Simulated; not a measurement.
# Co2B6V2, PBE: a self-consistent calculation at fixed positions

Program: an electronic-structure code (development build), plane waves with its own PAW datasets. The cell is strained, with displaced atoms. It was generated, and needn't be a real material.

## Input

Lengths are in Å, energies in eV and positions fractional. Keys for the starting density, mixing and convergence are left out.

```yaml
crystal:
  lattice:
    - [3.084651, 0.061829, -0.077306]
    - [1.363857, -8.90978, -0.013979]
    - [0.07578, 0.008379, -2.865994]
  atoms:
    - { symbol: Co, position: [0.175094, 0.581174, 0.764479] }
    - { symbol: Co, position: [0.772517, 0.411638, 0.253509] }
    - { symbol: B, position: [0.616662, 0.700718, 0.752576] }
    - { symbol: B, position: [0.353408, 0.312632, 0.259167] }
    - { symbol: V, position: [0.94725, 0.144794, 0.766204] }
    - { symbol: V, position: [0.080418, 0.857383, 0.271861] }
    - { symbol: B, position: [0.308811, 0.343689, 0.717583] }
    - { symbol: B, position: [0.683363, 0.647656, 0.233848] }
    - { symbol: B, position: [0.52005, 0.955744, 0.716187] }
    - { symbol: B, position: [0.467243, 0.050007, 0.254484] }
kpoints:
  mp_grid: { grid: [6, 2, 6], shift: [0.0, 0.0, 0.0] }
magnetization:
  spin_polarized: false
scf:
  occupations: { method: fermi_dirac }
  lower_state_search: "off"
hamiltonian:
  pseudopotentials: { kind: paw }
  xc: pbe
basis:
  ecutwfc: 420
```

## Result

- Free energy: -17012.8783 eV per cell, -1701.2878 eV per atom (its zero depends on the PAW datasets)
- Energy extrapolated to zero smearing: -17012.8033 eV per cell
- Valence electrons: 78
- k-points at the start of the run: 40
- Spin: not polarised

Electrons near each atom are the smooth valence density's integral over a sphere (radii in Å: Co 1.39, B 1.15, V 1.40). The spheres may overlap, only waves up to 11 Å⁻¹ are summed, and the values aren't ionic charges.

| Atom | Electrons |
|---|---|
| Co 1 | 17.79 |
| Co 2 | 18.04 |
| B 3 | 4.00 |
| B 4 | 4.51 |
| V 5 | 12.68 |
| V 6 | 12.65 |
| B 7 | 4.01 |
| B 8 | 3.84 |
| B 9 | 3.51 |
| B 10 | 3.51 |

Long-wave Fourier components of the smooth valence density, as its integral over the cell times exp(-iG·r), in electrons:

| h k l | d, Å | Re | Im |
|---|---|---|---|
| 0 1 0 | 8.935 | -12.8 | -0.85 |
| 0 2 0 | 4.468 | 8.25 | 0.79 |
| 1 0 0 | 3.055 | 17.0 | -0.48 |
| 1 1 0 | 3.015 | 14.7 | -0.56 |
| 0 3 0 | 2.978 | -7.19 | 0.17 |
| 0 0 1 | 2.863 | -0.02 | -0.08 |
| 1 -1 0 | 2.781 | -11.3 | -2.73 |
| 0 1 -1 | 2.730 | 0.03 | -0.24 |
| 0 1 1 | 2.723 | -2.28 | -0.52 |
| 1 2 0 | 2.692 | -10.5 | -3.51 |
| 0 2 -1 | 2.415 | -30.9 | -3.68 |
| 0 2 1 | 2.406 | 31.5 | -2.70 |
| 1 -2 0 | 2.380 | 10.3 | 3.23 |
| 1 3 0 | 2.288 | 8.56 | 5.60 |

This state isn't known to be the ground state.
